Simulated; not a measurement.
# NaBr, RPBE: a self-consistent calculation at fixed positions

Program: an electronic-structure code (development build), plane waves with its own PAW datasets. The cell is disordered. It was generated, and needn't be a real material.

## Input

Lengths are in Å, energies in eV and positions fractional. Keys for the starting density, mixing and convergence are left out.

```yaml
crystal:
  lattice:
    - [4.294371, 0.511817, -0.151188]
    - [0.151279, 3.118423, -0.403535]
    - [0.281231, 0.850081, 4.087344]
  atoms:
    - { symbol: Na, position: [0.717249, 0.552307, 0.720362] }
    - { symbol: Br, position: [0.162338, 0.832029, 0.18282] }
kpoints:
  mp_grid: { grid: [4, 6, 4], shift: [0.5, 0.0, 0.0] }
magnetization:
  spin_polarized: false
scf:
  occupations: { method: methfessel_paxton, width: 0.0916 }
  lower_state_search: "off"
hamiltonian:
  pseudopotentials: { kind: paw }
  xc: rpbe
basis:
  ecutwfc: 420
```

## Result

- Free energy: -4280.7921 eV per cell, -2140.3960 eV per atom (its zero depends on the PAW datasets)
- Energy extrapolated to zero smearing: -4280.7921 eV per cell
- Valence electrons: 16
- k-points at the start of the run: 48
- Spin: not polarised

Electrons near each atom are the smooth valence density's integral over a sphere (radii in Å: Na 1.40, Br 1.40). The spheres may overlap, only waves up to 11 Å⁻¹ are summed, and the values aren't ionic charges.

| Atom | Electrons |
|---|---|
| Na 1 | 8.14 |
| Br 2 | 6.13 |

Long-wave Fourier components of the smooth valence density, as the integral over the cell of the density times exp(-iG·r), in electrons:

| h k l | d, Å | Re | Im |
|---|---|---|---|
| 1 0 0 | 4.261 | 0.98 | 3.24 |
| 0 0 1 | 4.167 | 0.54 | 3.03 |
| 0 1 0 | 3.095 | -4.87 | 4.89 |
| 1 0 1 | 3.047 | -7.82 | -4.98 |
| 1 0 -1 | 2.916 | 9.22 | 0.47 |
| 1 1 0 | 2.728 | 1.57 | -6.28 |
| 0 1 1 | 2.573 | 1.12 | -6.36 |
| 0 1 -1 | 2.404 | 2.01 | 6.57 |
| 1 1 1 | 2.384 | 6.71 | -1.04 |
| 1 -1 0 | 2.327 | 2.32 | -6.37 |
| 1 1 -1 | 2.193 | -5.00 | 2.81 |
| 2 0 0 | 2.130 | -5.56 | -3.12 |
| 0 0 2 | 2.083 | -5.71 | -2.67 |
| 1 -1 -1 | 2.058 | -4.63 | -2.55 |

This state isn't known to be the ground state.
